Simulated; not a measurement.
# Er2O2I2, LDA +U: a self-consistent calculation at fixed positions

Program: an electronic-structure code (development build), plane waves with its own PAW datasets. The cell is a known structure type with other elements put in, at an estimated volume. It was generated, and needn't be a real material.

## Input

Lengths are in Å, energies in eV and positions fractional. Keys for the starting density, mixing and convergence are left out.

```yaml
crystal:
  lattice:
    - [4.16260777, 0.0, 0.0]
    - [0.0, 4.16260777, 0.0]
    - [0.0, 0.0, 7.64224551]
  atoms:
    - { symbol: Er, position: [0.25, 0.25, 0.15763], spin: 3.0 }
    - { symbol: Er, position: [0.75, 0.75, 0.84237], spin: 3.0 }
    - { symbol: O, position: [0.75, 0.25, 0.0] }
    - { symbol: O, position: [0.25, 0.75, 0.0] }
    - { symbol: I, position: [0.25, 0.25, 0.64087] }
    - { symbol: I, position: [0.75, 0.75, 0.35913] }
kpoints:
  mp_grid: { grid: [4, 4, 3], shift: [0.5, 0.5, 0.5] }
magnetization:
  spin_polarized: true
scf:
  occupations: { method: cold, width: 0.1975 }
  lower_state_search: full
hamiltonian:
  pseudopotentials: { kind: paw }
  xc: lda
  hubbard:
    projectors: all-electron-ortho-atomic
    sites: [{ species: Er, l: f, u: 4.5, j: 0.41 }]
    double_counting: amf
basis:
  ecutwfc: 420
```

## Result

- Free energy: -39563.3650 eV per cell, -6593.8942 eV per atom (its zero depends on the PAW datasets)
- Energy extrapolated to zero smearing: -39563.3650 eV per cell
- Valence electrons: 90
- k-points at the start of the run: 24 (the crystal's symmetry wasn't imposed)
- Spin: collinear
- Total spin moment of the cell: about 0.0 μB

Electrons near each atom are the smooth valence density's integral over a sphere (radii in Å: Er 1.40, O 0.95, I 1.40). The spheres may overlap, only waves up to 11 Å⁻¹ are summed, and the values aren't ionic charges. The spin moments are the program's own, from other spheres that don't overlap.

| Atom | Electrons | Spin moment, μB |
|---|---|---|
| Er 1 | 19.70 | -0.98 |
| Er 2 | 19.70 | 0.98 |
| O 3 | 5.59 | 0.00 |
| O 4 | 5.59 | 0.00 |
| I 5 | 15.14 | 0.00 |
| I 6 | 15.14 | 0.00 |

Long-wave Fourier components of the smooth valence density, as the integral over the cell of the density times exp(-iG·r), in electrons:

| h k l | d, Å | Re | Im |
|---|---|---|---|
| 0 0 1 | 7.642 | 14.1 | 0.00 |
| 0 0 2 | 3.821 | -7.52 | 0.00 |
| 0 1 1 | 3.655 | -8.53 | 0.00 |
| 0 1 -1 | 3.655 | 8.53 | 0.01 |
| 1 0 1 | 3.655 | -8.53 | -0.01 |
| 1 0 -1 | 3.655 | 8.53 | 0.00 |
| 1 1 0 | 2.943 | -39.2 | -0.01 |
| 1 -1 0 | 2.943 | 39.2 | 0.00 |
| 0 1 2 | 2.815 | -44.0 | 0.00 |
| 0 1 -2 | 2.815 | 44.0 | 0.00 |
| 1 0 2 | 2.815 | -44.0 | 0.00 |
| 1 0 -2 | 2.815 | 44.0 | 0.00 |
| 1 1 1 | 2.747 | 5.55 | 0.00 |
| 1 1 -1 | 2.747 | 5.55 | 0.00 |

This state isn't known to be the ground state. An open f shell has many self-consistent states, and a run often ends in a higher one.
